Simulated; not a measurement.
# CdAu, PBE: a self-consistent calculation at fixed positions

Program: an electronic-structure code (development build), plane waves with its own PAW datasets. The cell is a known structure type with other elements put in, at an estimated volume. It was generated, and needn't be a real material.

## Input

Lengths are in Å, energies in eV and positions fractional. Keys for the starting density, mixing and convergence are left out.

```yaml
crystal:
  lattice:
    - [0.0, 2.552803, 2.552803]
    - [2.552803, 0.0, 2.552803]
    - [2.552803, 2.552803, 0.0]
  atoms:
    - { symbol: Cd, position: [0.0, 0.0, 0.0] }
    - { symbol: Au, position: [0.5, 0.5, 0.5] }
kpoints:
  mp_grid: { grid: [6, 6, 6], shift: [0.0, 0.0, 0.0] }
magnetization:
  spin_polarized: false
scf:
  occupations: { method: cold, width: 0.0687 }
  lower_state_search: "off"
hamiltonian:
  pseudopotentials: { kind: paw }
  xc: pbe
basis:
  ecutwfc: 420
```

## Result

- Free energy: -21402.5877 eV per cell, -10701.2939 eV per atom (its zero depends on the PAW datasets)
- Energy extrapolated to zero smearing: -21402.5877 eV per cell
- Valence electrons: 39
- k-points at the start of the run: 16
- Spin: not polarised

Electrons near each atom are the smooth valence density's integral over a sphere (radii in Å: Cd 1.40, Au 1.40). The spheres may overlap, only waves up to 11 Å⁻¹ are summed, and the values aren't ionic charges.

| Atom | Electrons |
|---|---|
| Cd 1 | 19.29 |
| Au 2 | 18.22 |

Long-wave Fourier components of the smooth valence density, as its integral over the cell times exp(-iG·r), in electrons:

| h k l | d, Å | Re | Im |
|---|---|---|---|
| 0 0 1 | 2.948 | 1.75 | 0.00 |
| 0 1 0 | 2.948 | 1.75 | 0.00 |
| 1 0 0 | 2.948 | 1.75 | 0.00 |
| 1 1 1 | 2.948 | 1.75 | 0.00 |
| 0 1 1 | 2.553 | 21.8 | 0.00 |
| 1 0 1 | 2.553 | 21.8 | 0.00 |
| 1 1 0 | 2.553 | 21.8 | 0.00 |
| 0 1 -1 | 1.805 | 13.9 | 0.00 |
| 1 0 -1 | 1.805 | 13.9 | 0.00 |
| 1 1 2 | 1.805 | 13.9 | 0.00 |
| 1 2 1 | 1.805 | 13.9 | 0.00 |
| 1 -1 0 | 1.805 | 13.9 | 0.00 |
| 2 1 1 | 1.805 | 13.9 | 0.00 |
| 0 1 2 | 1.539 | 2.13 | 0.00 |

This state isn't known to be the ground state.
